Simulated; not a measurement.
# TiSbNi, PBE: a self-consistent calculation at fixed positions

Program: an electronic-structure code (development build), plane waves with its own PAW datasets. The cell is strained, with displaced atoms. It was generated, and needn't be a real material.

## Input

Lengths are in Å, energies in eV and positions fractional. Keys for the starting density, mixing and convergence are left out.

```yaml
crystal:
  lattice:
    - [0.062325, 2.901437, 2.948215]
    - [2.952744, 0.037108, 2.973431]
    - [2.990134, 2.964044, -0.000282]
  atoms:
    - { symbol: Ti, position: [0.318845, 0.217647, 0.201382] }
    - { symbol: Sb, position: [0.501557, 0.489398, 0.51252] }
    - { symbol: Ni, position: [0.999358, 0.987249, 0.029101] }
kpoints:
  mp_grid: { grid: [5, 5, 5], shift: [0.0, 0.0, 0.5] }
magnetization:
  spin_polarized: false
scf:
  occupations: { method: fermi_dirac }
  lower_state_search: "off"
hamiltonian:
  pseudopotentials: { kind: paw }
  xc: pbe
basis:
  ecutwfc: 420
```

## Result

- Free energy: -14823.1195 eV per cell, -4941.0398 eV per atom (its zero depends on the PAW datasets)
- Energy extrapolated to zero smearing: -14823.0906 eV per cell
- Valence electrons: 45
- k-points at the start of the run: 63
- Spin: not polarised

Electrons near each atom are the smooth valence density's integral over a sphere (radii in Å: Ti 1.40, Sb 1.40, Ni 1.38). The spheres may overlap, only waves up to 11 Å⁻¹ are summed, and the values aren't ionic charges.

| Atom | Electrons |
|---|---|
| Ti 1 | 11.51 |
| Sb 2 | 13.52 |
| Ni 3 | 17.76 |

Long-wave Fourier components of the smooth valence density, as its integral over the cell times exp(-iG·r), in electrons:

| h k l | d, Å | Re | Im |
|---|---|---|---|
| 0 0 1 | 3.432 | 6.84 | -9.55 |
| 1 1 1 | 3.431 | 3.89 | 6.85 |
| 0 1 0 | 3.373 | 6.21 | -7.31 |
| 1 0 0 | 3.334 | 1.28 | -7.00 |
| 1 1 0 | 2.961 | 15.2 | 3.32 |
| 0 1 1 | 2.939 | 15.8 | -5.08 |
| 1 0 1 | 2.913 | 14.7 | -2.25 |
| 1 1 2 | 2.105 | 21.4 | -1.74 |
| 1 2 1 | 2.095 | 22.0 | 1.49 |
| 0 1 -1 | 2.086 | 21.6 | 3.19 |
| 1 0 -1 | 2.077 | 20.5 | -0.96 |
| 2 1 1 | 2.067 | 21.5 | -2.95 |
| 1 -1 0 | 2.034 | 20.5 | -4.18 |
| 1 2 2 | 1.792 | 6.57 | -5.13 |

This state isn't known to be the ground state.
